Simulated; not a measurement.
# B2Au, a composed functional: a self-consistent calculation at fixed positions

Program: an electronic-structure code (development build), plane waves with its own PAW datasets. The cell matches entry 1510576 of the Crystallography Open Database, at 1.029 times its volume per atom.

## Input

Lengths are in Å, energies in eV and positions fractional. Keys for the starting density, mixing and convergence are left out.

```yaml
crystal:
  lattice:
    - [3.169767, 0.0, 0.0]
    - [-1.584884, 2.745099, 0.0]
    - [0.0, 0.0, 3.553369]
  atoms:
    - { symbol: B, position: [0.3333, 0.6667, 0.5] }
    - { symbol: B, position: [0.6666, 0.3333, 0.5] }
    - { symbol: Au, position: [0.0, 0.0, 0.0] }
kpoints:
  mp_grid: { grid: [7, 7, 5], shift: [0.0, 0.0, 0.5] }
magnetization:
  spin_polarized: false
scf:
  occupations: { method: fermi_dirac, width: 0.0102 }
  lower_state_search: "off"
hamiltonian:
  pseudopotentials: { kind: paw }
  xc:
    exchange: { pbe: { weight: 1.0, kappa: 0.553, mu: 0.2596 } }
    correlation: lda
basis:
  ecutwfc: 420
```

## Result

- Free energy: -13606.5408 eV per cell, -4535.5136 eV per atom (its zero depends on the PAW datasets)
- Energy extrapolated to zero smearing: -13606.5402 eV per cell
- Valence electrons: 25
- k-points at the start of the run: 48
- Spin: not polarised

Electrons near each atom are the smooth valence density's integral over a sphere (radii in Å: B 1.15, Au 1.40). The spheres may overlap, only waves up to 11 Å⁻¹ are summed, and the values aren't ionic charges.

| Atom | Electrons |
|---|---|
| B 1 | 3.06 |
| B 2 | 3.06 |
| Au 3 | 17.97 |

Long-wave Fourier components of the smooth valence density, as its integral over the cell times exp(-iG·r), in electrons:

| h k l | d, Å | Re | Im |
|---|---|---|---|
| 0 0 1 | 3.553 | 9.74 | 0.00 |
| 0 1 0 | 2.745 | 9.60 | 0.00 |
| 1 0 0 | 2.745 | 9.60 | 0.00 |
| 1 -1 0 | 2.745 | 9.60 | 0.00 |
| 0 1 1 | 2.172 | 8.83 | 0.00 |
| 0 1 -1 | 2.172 | 8.83 | 0.00 |
| 1 0 1 | 2.172 | 8.83 | 0.00 |
| 1 0 -1 | 2.172 | 8.83 | 0.00 |
| 1 -1 1 | 2.172 | 8.83 | 0.00 |
| 1 -1 -1 | 2.172 | 8.83 | 0.00 |
| 0 0 2 | 1.777 | 6.57 | 0.00 |
| 1 1 0 | 1.585 | 4.44 | 0.00 |
| 1 -2 0 | 1.585 | 4.44 | 0.00 |
| 2 -1 0 | 1.585 | 4.44 | 0.00 |

This state isn't known to be the ground state.
